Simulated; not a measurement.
# Sr6Ga4, r2SCAN: a self-consistent calculation at fixed positions

Program: an electronic-structure code (development build), plane waves with its own PAW datasets. The cell is disordered. It was generated, and needn't be a real material.

## Input

Lengths are in Å, energies in eV and positions fractional. Keys for the starting density, mixing and convergence are left out.

```yaml
crystal:
  lattice:
    - [6.730178, 1.0739, -0.368449]
    - [-0.10737, 7.835691, 0.318701]
    - [-0.439344, 0.570204, 5.680704]
  atoms:
    - { symbol: Sr, position: [0.793347, 0.825499, 0.695361] }
    - { symbol: Sr, position: [0.722752, 0.208993, 0.177416] }
    - { symbol: Sr, position: [0.545186, 0.643392, 0.128261] }
    - { symbol: Sr, position: [0.34375, 0.998198, 0.354021] }
    - { symbol: Sr, position: [0.463316, 0.376366, 0.623964] }
    - { symbol: Sr, position: [0.126618, 0.403985, 0.032402] }
    - { symbol: Ga, position: [0.044255, 0.211001, 0.578852] }
    - { symbol: Ga, position: [0.008839, 0.541158, 0.474276] }
    - { symbol: Ga, position: [0.233194, 0.715334, 0.700306] }
    - { symbol: Ga, position: [0.898322, 0.835226, 0.207752] }
kpoints:
  mp_grid: { grid: [3, 3, 3], shift: [0.0, 0.0, 0.0] }
magnetization:
  spin_polarized: false
scf:
  occupations: { method: fermi_dirac, width: 0.0899 }
  lower_state_search: "off"
hamiltonian:
  pseudopotentials: { kind: paw }
  xc: r2scan
basis:
  ecutwfc: 500
```

## Result

- Free energy: -36490.2543 eV per cell, -3649.0254 eV per atom (its zero depends on the PAW datasets)
- Energy extrapolated to zero smearing: -36490.1555 eV per cell
- Valence electrons: 112
- k-points at the start of the run: 14
- Spin: not polarised

Electrons near each atom are the smooth valence density's integral over a sphere (radii in Å: Sr 1.40, Ga 1.40). The spheres may overlap, only waves up to 11 Å⁻¹ are summed, and the values aren't ionic charges.

| Atom | Electrons |
|---|---|
| Sr 1 | 8.13 |
| Sr 2 | 8.15 |
| Sr 3 | 8.13 |
| Sr 4 | 8.10 |
| Sr 5 | 8.13 |
| Sr 6 | 8.15 |
| Ga 7 | 11.98 |
| Ga 8 | 12.19 |
| Ga 9 | 12.06 |
| Ga 10 | 12.04 |

Long-wave Fourier components of the smooth valence density, as its integral over the cell times exp(-iG·r), in electrons:

| h k l | d, Å | Re | Im |
|---|---|---|---|
| 0 1 0 | 7.665 | -9.04 | 8.99 |
| 1 0 0 | 6.694 | 20.6 | -5.06 |
| 0 0 1 | 5.616 | -18.7 | -3.79 |
| 1 1 0 | 5.497 | -4.89 | 10.0 |
| 0 1 1 | 4.920 | -0.07 | -3.96 |
| 1 -1 0 | 4.684 | 0.40 | 7.86 |
| 1 0 -1 | 4.624 | -27.3 | 9.47 |
| 0 1 -1 | 4.221 | 1.79 | 11.7 |
| 1 0 1 | 4.040 | 2.58 | 9.97 |
| 1 -1 -1 | 3.996 | 15.7 | 7.13 |
| 1 1 1 | 3.933 | 5.57 | 11.6 |
| 1 1 -1 | 3.923 | 6.56 | -3.01 |
| 0 2 0 | 3.832 | -16.1 | 2.43 |
| 1 2 0 | 3.582 | -11.1 | -4.02 |

This state isn't known to be the ground state.
